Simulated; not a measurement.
# As2Li2O6, r2SCAN: a self-consistent calculation at fixed positions

Program: an electronic-structure code (development build), plane waves with its own PAW datasets. The cell is a slab in vacuum. It was generated, and needn't be a real material.

## Input

Lengths are in Å, energies in eV and positions fractional. Keys for the starting density, mixing and convergence are left out.

```yaml
crystal:
  lattice:
    - [4.64534, 0.0, 0.0]
    - [-2.348497, -5.032182, 0.0]
    - [0.0, 0.0, 20.58015545]
  atoms:
    - { symbol: As, position: [0.713116, 0.787388, 0.58698077] }
    - { symbol: As, position: [0.763869, 0.914897, 0.45394133] }
    - { symbol: Li, position: [0.42946, 0.22934, 0.55161592] }
    - { symbol: Li, position: [0.036353, 0.462541, 0.49387082] }
    - { symbol: O, position: [0.368837, 0.750138, 0.42855713] }
    - { symbol: O, position: [0.278232, 0.556994, 0.58120779] }
    - { symbol: O, position: [0.75768, 0.648697, 0.5073544] }
    - { symbol: O, position: [0.724851, 0.208952, 0.41301923] }
    - { symbol: O, position: [0.18365, 0.139301, 0.46019488] }
    - { symbol: O, position: [0.717484, 0.055492, 0.5333159] }
kpoints:
  mp_grid: { grid: [4, 4, 1], shift: [0.5, 0.5, 0.0] }
magnetization:
  spin_polarized: false
scf:
  occupations: { method: gaussian, width: 0.235 }
  lower_state_search: "off"
hamiltonian:
  pseudopotentials: { kind: paw }
  xc: r2scan
efield:
  axis: 3
  dipole_correction: true
  amplitude: -0.224
basis:
  ecutwfc: 500
```

## Result

- Free energy: -13543.5895 eV per cell, -1354.3590 eV per atom (its zero depends on the PAW datasets)
- Energy extrapolated to zero smearing: -13543.5180 eV per cell
- Valence electrons: 72
- k-points at the start of the run: 8
- Spin: not polarised

Electrons near each atom are the smooth valence density's integral over a sphere (radii in Å: As 1.40, Li 1.40, O 0.95). The spheres may overlap, only waves up to 11 Å⁻¹ are summed, and the values aren't ionic charges.

| Atom | Electrons |
|---|---|
| As 1 | 14.68 |
| As 2 | 15.69 |
| Li 3 | 2.79 |
| Li 4 | 3.12 |
| O 5 | 5.55 |
| O 6 | 5.59 |
| O 7 | 5.79 |
| O 8 | 5.36 |
| O 9 | 5.53 |
| O 10 | 5.81 |

Long-wave Fourier components of the smooth valence density, as the integral over the cell of the density times exp(-iG·r), in electrons:

| h k l | d, Å | Re | Im |
|---|---|---|---|
| 0 0 1 | 20.580 | -65.8 | 1.52 |
| 0 0 2 | 10.290 | 49.3 | -1.69 |
| 0 0 3 | 6.860 | -27.3 | -0.12 |
| 0 0 4 | 5.145 | 5.89 | 3.53 |
| 0 1 0 | 5.032 | 13.0 | 16.1 |
| 0 1 1 | 4.888 | -18.4 | -18.8 |
| 0 1 -1 | 4.888 | -6.27 | -9.64 |
| 0 1 2 | 4.521 | 19.9 | 17.4 |
| 0 1 -2 | 4.521 | 0.75 | 0.92 |
| 1 -1 0 | 4.226 | 12.3 | 22.8 |
| 1 0 0 | 4.210 | -5.42 | 23.0 |
| 1 -1 1 | 4.140 | -12.8 | -14.3 |
| 1 -1 -1 | 4.140 | -10.2 | -26.5 |
| 1 0 1 | 4.124 | 3.09 | -22.5 |

This state isn't known to be the ground state.
